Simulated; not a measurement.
# Sr4Zn4As6, r2SCAN: a self-consistent calculation at fixed positions

Program: an electronic-structure code (development build), plane waves with its own PAW datasets. The cell matches entry 4328428 of the Crystallography Open Database, at 1.014 times its volume per atom.

## Input

Lengths are in Å, energies in eV and positions fractional. Keys for the starting density, mixing and convergence are left out.

```yaml
crystal:
  lattice:
    - [0.0, 4.294661, 0.0]
    - [8.142519, -2.147331, 0.0]
    - [-1.038015, 2.147331, -9.681873]
  atoms:
    - { symbol: Sr, position: [0.26694, 0.86979, 0.33591] }
    - { symbol: Sr, position: [0.73306, 0.13021, 0.66409] }
    - { symbol: Sr, position: [0.39248, 0.73675, 0.95179] }
    - { symbol: Sr, position: [0.60752, 0.26325, 0.04821] }
    - { symbol: Zn, position: [0.03802, 0.76172, 0.68568] }
    - { symbol: Zn, position: [0.96198, 0.23828, 0.31432] }
    - { symbol: Zn, position: [0.4113, 0.4737, 0.6511] }
    - { symbol: Zn, position: [0.5887, 0.5263, 0.3489] }
    - { symbol: As, position: [0.07517, 0.02567, 0.87533] }
    - { symbol: As, position: [0.92483, 0.97433, 0.12467] }
    - { symbol: As, position: [0.15194, 0.50662, 0.20274] }
    - { symbol: As, position: [0.84806, 0.49338, 0.79726] }
    - { symbol: As, position: [0.3892, 0.23654, 0.45814] }
    - { symbol: As, position: [0.6108, 0.76346, 0.54186] }
kpoints:
  mp_grid: { grid: [5, 3, 2], shift: [0.0, 0.0, 0.0] }
magnetization:
  spin_polarized: false
scf:
  occupations: { method: fermi_dirac, width: 0.039 }
  lower_state_search: "off"
hamiltonian:
  pseudopotentials: { kind: paw }
  xc: r2scan
basis:
  ecutwfc: 500
```

## Result

- Free energy: -56723.9557 eV per cell, -4051.7111 eV per atom (its zero depends on the PAW datasets)
- Energy extrapolated to zero smearing: -56723.9557 eV per cell
- Valence electrons: 178
- k-points at the start of the run: 16
- Spin: not polarised

Electrons near each atom are the smooth valence density's integral over a sphere (radii in Å: Sr 1.40, Zn 1.40, As 1.40). The spheres may overlap, only waves up to 11 Å⁻¹ are summed, and the values aren't ionic charges.

| Atom | Electrons |
|---|---|
| Sr 1 | 8.07 |
| Sr 2 | 8.07 |
| Sr 3 | 8.03 |
| Sr 4 | 8.03 |
| Zn 5 | 11.25 |
| Zn 6 | 11.25 |
| Zn 7 | 11.23 |
| Zn 8 | 11.23 |
| As 9 | 14.14 |
| As 10 | 14.14 |
| As 11 | 14.23 |
| As 12 | 14.23 |
| As 13 | 14.24 |
| As 14 | 14.24 |

Long-wave Fourier components of the smooth valence density, as its integral over the cell times exp(-iG·r), in electrons:

| h k l | d, Å | Re | Im |
|---|---|---|---|
| 0 0 1 | 9.682 | -13.4 | 0.00 |
| 0 1 0 | 8.096 | -8.19 | 0.00 |
| 0 1 -1 | 6.565 | 28.5 | 0.00 |
| 0 1 1 | 5.909 | -0.77 | 0.00 |
| 0 0 2 | 4.841 | -14.9 | 0.00 |
| 0 1 -2 | 4.365 | 10.2 | 0.00 |
| 1 0 0 | 4.082 | 8.13 | 0.00 |
| 1 -1 1 | 4.082 | 8.13 | 0.00 |
| 0 2 0 | 4.048 | 9.14 | 0.00 |
| 1 0 1 | 4.036 | 19.6 | 0.00 |
| 1 -1 0 | 4.036 | 19.6 | 0.00 |
| 0 1 2 | 3.973 | 34.1 | 0.00 |
| 0 2 -1 | 3.885 | 25.5 | 0.00 |
| 0 2 1 | 3.601 | 35.1 | 0.00 |

This state isn't known to be the ground state.
